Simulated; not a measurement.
# Hg2O4K4, revPBE: a self-consistent calculation at fixed positions

Program: an electronic-structure code (development build), plane waves with its own PAW datasets. The cell is strained, with displaced atoms. It was generated, and needn't be a real material.

## Input

Lengths are in Å, energies in eV and positions fractional. Keys for the starting density, mixing and convergence are left out.

```yaml
crystal:
  lattice:
    - [-1.871065, 1.865743, 6.902822]
    - [4.059905, 0.008979, 0.086624]
    - [0.017958, 7.736947, -0.071818]
  atoms:
    - { symbol: Hg, position: [0.985356, 0.011431, 0.995864] }
    - { symbol: Hg, position: [0.005485, 0.00291, 0.504093] }
    - { symbol: O, position: [0.270515, 0.155773, 0.921819] }
    - { symbol: O, position: [0.285839, 0.143733, 0.419008] }
    - { symbol: O, position: [0.712219, 0.854716, 0.572084] }
    - { symbol: O, position: [0.713094, 0.866792, 0.069206] }
    - { symbol: K, position: [0.654264, 0.325217, 0.829347] }
    - { symbol: K, position: [0.672338, 0.359282, 0.334021] }
    - { symbol: K, position: [0.336636, 0.665397, 0.668496] }
    - { symbol: K, position: [0.340222, 0.679632, 0.169086] }
kpoints:
  mp_grid: { grid: [3, 5, 3], shift: [0.0, 0.0, 0.0] }
magnetization:
  spin_polarized: false
scf:
  occupations: { method: fermi_dirac }
  lower_state_search: "off"
hamiltonian:
  pseudopotentials: { kind: paw }
  xc: revpbe
basis:
  ecutwfc: 420
```

## Result

- Free energy: -36086.6909 eV per cell, -3608.6691 eV per atom (its zero depends on the PAW datasets)
- Energy extrapolated to zero smearing: -36086.6909 eV per cell
- Valence electrons: 100
- k-points at the start of the run: 23
- Spin: not polarised

Electrons near each atom are the smooth valence density's integral over a sphere (radii in Å: Hg 1.40, O 0.95, K 1.40). The spheres may overlap, only waves up to 11 Å⁻¹ are summed, and the values aren't ionic charges.

| Atom | Electrons |
|---|---|
| Hg 1 | 18.97 |
| Hg 2 | 18.83 |
| O 3 | 5.59 |
| O 4 | 5.60 |
| O 5 | 5.57 |
| O 6 | 5.65 |
| K 7 | 7.88 |
| K 8 | 7.88 |
| K 9 | 7.88 |
| K 10 | 7.88 |

Long-wave Fourier components of the smooth valence density, as the integral over the cell of the density times exp(-iG·r), in electrons:

| h k l | d, Å | Re | Im |
|---|---|---|---|
| 0 0 1 | 7.489 | -0.12 | 1.07 |
| 1 0 0 | 6.958 | 14.8 | 0.96 |
| 1 0 1 | 5.888 | 0.32 | 2.36 |
| 1 0 -1 | 4.559 | -0.05 | 1.05 |
| 0 1 0 | 3.941 | 30.2 | -1.13 |
| 1 -1 0 | 3.850 | 31.3 | 2.57 |
| 0 0 2 | 3.745 | 28.5 | 0.70 |
| 1 0 2 | 3.709 | 31.5 | 2.14 |
| 0 1 1 | 3.584 | 1.63 | -0.37 |
| 1 -1 1 | 3.535 | -0.86 | 4.31 |
| 2 0 1 | 3.510 | 1.35 | 3.95 |
| 2 0 0 | 3.479 | -1.41 | 0.68 |
| 0 1 -1 | 3.398 | 0.03 | -2.15 |
| 1 -1 -1 | 3.323 | 0.45 | 2.32 |

This state isn't known to be the ground state.
